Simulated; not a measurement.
# GeILi2, r2SCAN: a self-consistent calculation at fixed positions

Program: an electronic-structure code (development build), plane waves with its own PAW datasets. The cell is a known structure type with other elements put in, then strained and with its atoms displaced. It was generated, and needn't be a real material.

## Input

Lengths are in Å, energies in eV and positions fractional. Keys for the starting density, mixing and convergence are left out.

```yaml
crystal:
  lattice:
    - [0.033838, 3.524286, 3.53148]
    - [3.570359, 0.025179, 3.54014]
    - [3.572843, 3.53543, 0.022695]
  atoms:
    - { symbol: Ge, position: [0.005751, 0.989368, 0.021166] }
    - { symbol: I, position: [0.748613, 0.750985, 0.747768] }
    - { symbol: Li, position: [0.480121, 0.508085, 0.517187] }
    - { symbol: Li, position: [0.229703, 0.279116, 0.234772] }
kpoints:
  mp_grid: { grid: [5, 5, 5], shift: [0.5, 0.0, 0.5] }
magnetization:
  spin_polarized: false
scf:
  occupations: { method: fermi_dirac }
  lower_state_search: "off"
hamiltonian:
  pseudopotentials: { kind: paw }
  xc: r2scan
basis:
  ecutwfc: 500
```

## Result

- Free energy: -12240.5009 eV per cell, -3060.1252 eV per atom (its zero depends on the PAW datasets)
- Energy extrapolated to zero smearing: -12240.4583 eV per cell
- Valence electrons: 37
- k-points at the start of the run: 63
- Spin: not polarised

Electrons near each atom are the smooth valence density's integral over a sphere (radii in Å: Ge 1.40, I 1.40, Li 1.40). The spheres may overlap, only waves up to 11 Å⁻¹ are summed, and the values aren't ionic charges.

| Atom | Electrons |
|---|---|
| Ge 1 | 12.71 |
| I 2 | 15.05 |
| Li 3 | 2.43 |
| Li 4 | 2.46 |

Long-wave Fourier components of the smooth valence density, as its integral over the cell times exp(-iG·r), in electrons:

| h k l | d, Å | Re | Im |
|---|---|---|---|
| 1 1 1 | 4.110 | 9.23 | -11.5 |
| 0 0 1 | 4.075 | 9.13 | 9.10 |
| 0 1 0 | 4.071 | 8.81 | 11.3 |
| 1 0 0 | 4.058 | 9.33 | 9.68 |
| 0 1 1 | 3.554 | -0.95 | -0.94 |
| 1 1 0 | 3.524 | -0.90 | 0.56 |
| 1 0 1 | 3.517 | -1.00 | -2.46 |
| 1 2 1 | 2.514 | 20.2 | -0.59 |
| 1 1 2 | 2.513 | 20.1 | -1.74 |
| 2 1 1 | 2.494 | 20.1 | -0.53 |
| 1 0 -1 | 2.492 | 20.2 | 1.21 |
| 1 -1 0 | 2.487 | 20.0 | 0.05 |
| 0 1 -1 | 2.485 | 20.0 | 1.15 |
| 1 2 2 | 2.152 | 5.81 | 4.57 |

This state isn't known to be the ground state.
